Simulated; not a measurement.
# HO2, a composed functional: a self-consistent calculation at fixed positions

Program: an electronic-structure code (development build), plane waves with its own PAW datasets. The cell is a known structure type with other elements put in, at an estimated volume. It was generated, and needn't be a real material.

## Input

Lengths are in Å, energies in eV and positions fractional. Keys for the starting density, mixing and convergence are left out.

```yaml
crystal:
  lattice:
    - [0.0, 2.238679, 2.238679]
    - [2.238679, 0.0, 2.238679]
    - [2.238679, 2.238679, 0.0]
  atoms:
    - { symbol: H, position: [0.0, 0.0, 0.0] }
    - { symbol: O, position: [0.25, 0.25, 0.25] }
    - { symbol: O, position: [0.75, 0.75, 0.75] }
kpoints:
  mp_grid: { grid: [7, 7, 7], shift: [0.0, 0.0, 0.0] }
magnetization:
  spin_polarized: false
scf:
  occupations: { method: fermi_dirac }
  lower_state_search: "off"
hamiltonian:
  pseudopotentials: { kind: paw }
  xc: { exchange: r2scan, correlation: pbe }
basis:
  ecutwfc: 500
```

## Result

- Free energy: -1142.0293 eV per cell, -380.6764 eV per atom (its zero depends on the PAW datasets)
- Energy extrapolated to zero smearing: -1141.9974 eV per cell
- Valence electrons: 13
- k-points at the start of the run: 20
- Spin: not polarised

Electrons near each atom are the smooth valence density's integral over a sphere (radii in Å: H 0.66, O 0.95). The spheres may overlap, only waves up to 11 Å⁻¹ are summed, and the values aren't ionic charges.

| Atom | Electrons |
|---|---|
| H 1 | 0.31 |
| O 2 | 5.20 |
| O 3 | 5.20 |

Long-wave Fourier components of the smooth valence density, as its integral over the cell times exp(-iG·r), in electrons:

| h k l | d, Å | Re | Im |
|---|---|---|---|
| 0 0 1 | 2.585 | 0.32 | 0.00 |
| 0 1 0 | 2.585 | 0.32 | 0.00 |
| 1 0 0 | 2.585 | 0.32 | 0.00 |
| 1 1 1 | 2.585 | 0.32 | 0.00 |
| 0 1 1 | 2.239 | -6.33 | 0.00 |
| 1 0 1 | 2.239 | -6.33 | 0.00 |
| 1 1 0 | 2.239 | -6.33 | 0.00 |
| 0 1 -1 | 1.583 | 3.98 | 0.00 |
| 1 0 -1 | 1.583 | 3.98 | 0.00 |
| 1 1 2 | 1.583 | 3.98 | 0.00 |
| 1 -1 0 | 1.583 | 3.98 | 0.00 |
| 1 2 1 | 1.583 | 3.98 | 0.00 |
| 2 1 1 | 1.583 | 3.98 | 0.00 |
| 0 1 2 | 1.350 | 0.05 | 0.00 |

This state isn't known to be the ground state.
